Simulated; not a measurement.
# TlC, a composed functional: a self-consistent calculation at fixed positions

Program: an electronic-structure code (development build), plane waves with its own PAW datasets. The cell matches entry 4031661 of the Crystallography Open Database, at 1.013 times its volume per atom.

## Input

Lengths are in Å, energies in eV and positions fractional. Keys for the starting density, mixing and convergence are left out.

```yaml
crystal:
  lattice:
    - [4.010857, 0.0, 0.0]
    - [0.0, 4.010857, 0.0]
    - [0.0, 0.0, 4.010857]
  atoms:
    - { symbol: Tl, position: [0.0, 0.0, 0.0] }
    - { symbol: C, position: [0.5, 0.5, 0.5] }
kpoints:
  mp_grid: { grid: [5, 5, 5], shift: [0.5, 0.5, 0.5] }
magnetization:
  spin_polarized: false
scf:
  occupations: { method: gaussian, width: 0.0308 }
  lower_state_search: "off"
hamiltonian:
  pseudopotentials: { kind: paw }
  xc: { exchange: r2scan, correlation: pbe }
basis:
  ecutwfc: 500
```

## Result

- Free energy: -11701.1443 eV per cell, -5850.5721 eV per atom (its zero depends on the PAW datasets)
- Energy extrapolated to zero smearing: -11701.1425 eV per cell
- Valence electrons: 17
- k-points at the start of the run: 10
- Spin: not polarised

Electrons near each atom are the smooth valence density's integral over a sphere (radii in Å: Tl 1.40, C 1.06). The spheres may overlap, only waves up to 11 Å⁻¹ are summed, and the values aren't ionic charges.

| Atom | Electrons |
|---|---|
| Tl 1 | 11.06 |
| C 2 | 2.92 |

Long-wave Fourier components of the smooth valence density, as its integral over the cell times exp(-iG·r), in electrons:

| h k l | d, Å | Re | Im |
|---|---|---|---|
| 0 0 1 | 4.011 | 5.95 | 0.00 |
| 0 1 0 | 4.011 | 5.95 | 0.00 |
| 1 0 0 | 4.011 | 5.95 | 0.00 |
| 0 1 1 | 2.836 | 8.47 | 0.00 |
| 0 1 -1 | 2.836 | 8.47 | 0.00 |
| 1 0 1 | 2.836 | 8.47 | 0.00 |
| 1 0 -1 | 2.836 | 8.47 | 0.00 |
| 1 1 0 | 2.836 | 8.47 | 0.00 |
| 1 -1 0 | 2.836 | 8.47 | 0.00 |
| 1 1 1 | 2.316 | 3.66 | 0.00 |
| 1 1 -1 | 2.316 | 3.66 | 0.00 |
| 1 -1 1 | 2.316 | 3.66 | 0.00 |
| 1 -1 -1 | 2.316 | 3.66 | 0.00 |
| 0 0 2 | 2.005 | 4.92 | 0.00 |

This state isn't known to be the ground state.
